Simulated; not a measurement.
# TeNi3O6, LDA +U: a self-consistent calculation at fixed positions

Program: an electronic-structure code (development build), plane waves with its own PAW datasets. The cell matches entry 1538359 of the Crystallography Open Database, at 0.986 times its volume per atom.

## Input

Lengths are in Å, energies in eV and positions fractional. Keys for the starting density, mixing and convergence are left out.

```yaml
crystal:
  lattice:
    - [2.53978401, 1.46634577, 4.56394657]
    - [-2.53978401, 1.46634577, 4.56394657]
    - [0.0, -2.93269153, 4.56394657]
  atoms:
    - { symbol: Te, position: [0.148, 0.148, 0.148] }
    - { symbol: Ni, position: [0.648, 0.648, 0.648], spin: 2.0 }
    - { symbol: Ni, position: [0.352, 0.352, 0.352], spin: 2.0 }
    - { symbol: O, position: [0.444, 0.056, 0.75] }
    - { symbol: O, position: [0.75, 0.444, 0.056] }
    - { symbol: O, position: [0.056, 0.75, 0.444] }
    - { symbol: Ni, position: [0.852, 0.852, 0.852], spin: -2.0 }
    - { symbol: O, position: [0.556, 0.944, 0.25] }
    - { symbol: O, position: [0.25, 0.556, 0.944] }
    - { symbol: O, position: [0.944, 0.25, 0.556] }
kpoints:
  mp_grid: { grid: [4, 4, 4], shift: [0.5, 0.5, 0.5] }
magnetization:
  spin_polarized: true
scf:
  occupations: { method: fermi_dirac }
  lower_state_search: "off"
hamiltonian:
  pseudopotentials: { kind: paw }
  xc: lda
  hubbard:
    projectors: all-electron-ortho-atomic
    sites: [{ species: Ni, l: d, u_eff: 3.78 }]
basis:
  ecutwfc: 420
```

## Result

- Free energy: -27468.3765 eV per cell, -2746.8377 eV per atom (its zero depends on the PAW datasets)
- Energy extrapolated to zero smearing: -27468.3748 eV per cell
- Valence electrons: 106
- k-points at the start of the run: 12
- Spin: collinear
- Total spin moment of the cell: about 2.0 μB

Electrons near each atom are the smooth valence density's integral over a sphere (radii in Å: Te 1.40, Ni 1.38, O 0.95). The spheres may overlap, only waves up to 11 Å⁻¹ are summed, and the values aren't ionic charges. The spin moments are the program's own, from other spheres that don't overlap.

| Atom | Electrons | Spin moment, μB |
|---|---|---|
| Te 1 | 14.64 | 0.01 |
| Ni 2 | 17.85 | 1.55 |
| Ni 3 | 17.96 | 1.53 |
| O 4 | 5.70 | 0.03 |
| O 5 | 5.70 | 0.03 |
| O 6 | 5.70 | 0.03 |
| Ni 7 | 17.98 | -1.51 |
| O 8 | 5.67 | 0.08 |
| O 9 | 5.67 | 0.08 |
| O 10 | 5.67 | 0.08 |

Long-wave Fourier components of the smooth valence density, as its integral over the cell times exp(-iG·r), in electrons:

| h k l | d, Å | Re | Im |
|---|---|---|---|
| 1 1 1 | 4.564 | 3.34 | 1.36 |
| 0 1 0 | 4.188 | -2.27 | 3.01 |
| 1 0 0 | 4.188 | -2.27 | 3.01 |
| 0 0 1 | 4.188 | -2.27 | 3.01 |
| 1 1 0 | 3.701 | -18.6 | 3.88 |
| 0 1 1 | 3.701 | -18.6 | 3.88 |
| 1 0 1 | 3.701 | -18.6 | 3.88 |
| 1 2 1 | 2.701 | -36.5 | -2.45 |
| 2 1 1 | 2.701 | -36.5 | -2.45 |
| 1 1 2 | 2.701 | -36.5 | -2.45 |
| 0 1 -1 | 2.540 | 33.6 | -0.07 |
| 1 0 -1 | 2.540 | 33.6 | 0.07 |
| 1 -1 0 | 2.540 | 33.6 | -0.07 |
| 2 2 1 | 2.325 | 0.26 | -4.47 |

This state isn't known to be the ground state.
